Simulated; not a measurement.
# SGe2Co2, a composed functional: a self-consistent calculation at fixed positions

Program: an electronic-structure code (development build), plane waves with its own PAW datasets. The cell is a known structure type with other elements put in, then strained and with its atoms displaced. It was generated, and needn't be a real material.

## Input

Lengths are in Å, energies in eV and positions fractional. Keys for the starting density, mixing and convergence are left out.

```yaml
crystal:
  lattice:
    - [-0.010804, 3.899412, -0.026567]
    - [3.972526, -0.010804, -0.033895]
    - [2.023876, 1.978018, -5.147209]
  atoms:
    - { symbol: S, position: [0.945486, 0.004988, 0.013067] }
    - { symbol: Ge, position: [0.40254, 0.455058, 0.206514] }
    - { symbol: Ge, position: [0.636397, 0.603679, 0.74183] }
    - { symbol: Co, position: [0.720865, 0.300837, 0.518918] }
    - { symbol: Co, position: [0.220256, 0.720185, 0.501599] }
kpoints:
  mp_grid: { grid: [5, 5, 4], shift: [0.0, 0.0, 0.5] }
magnetization:
  spin_polarized: false
scf:
  occupations: { method: fermi_dirac }
  lower_state_search: "off"
hamiltonian:
  pseudopotentials: { kind: paw }
  xc: { exchange: { slater: 0.69, rpbe: 0.31 }, correlation: vwn5 }
basis:
  ecutwfc: 420
```

## Result

- Free energy: -19576.7987 eV per cell, -3915.3597 eV per atom (its zero depends on the PAW datasets)
- Energy extrapolated to zero smearing: -19576.7135 eV per cell
- Valence electrons: 68
- k-points at the start of the run: 50
- Spin: not polarised

Electrons near each atom are the smooth valence density's integral over a sphere (radii in Å: S 1.32, Ge 1.40, Co 1.39). The spheres may overlap, only waves up to 11 Å⁻¹ are summed, and the values aren't ionic charges.

| Atom | Electrons |
|---|---|
| S 1 | 5.06 |
| Ge 2 | 13.04 |
| Ge 3 | 13.62 |
| Co 4 | 16.95 |
| Co 5 | 16.86 |

Long-wave Fourier components of the smooth valence density, as its integral over the cell times exp(-iG·r), in electrons:

| h k l | d, Å | Re | Im |
|---|---|---|---|
| 0 0 1 | 5.116 | -23.1 | 2.06 |
| 0 1 1 | 3.724 | 0.14 | -1.27 |
| 0 1 0 | 3.682 | -22.3 | 3.87 |
| 1 0 1 | 3.660 | -14.2 | 0.02 |
| 1 0 0 | 3.627 | -12.4 | 3.08 |
| 1 -1 0 | 2.790 | -2.84 | -3.95 |
| 1 1 1 | 2.775 | -3.17 | -3.32 |
| 0 1 2 | 2.610 | 7.24 | 3.15 |
| 1 0 2 | 2.584 | 14.4 | 2.49 |
| 0 1 -1 | 2.566 | 12.4 | -1.96 |
| 0 0 2 | 2.558 | 8.50 | -8.75 |
| 1 0 -1 | 2.550 | 12.7 | -1.81 |
| 1 1 2 | 2.461 | 20.1 | 0.01 |
| 1 -1 -1 | 2.452 | 19.1 | 7.65 |

This state isn't known to be the ground state.
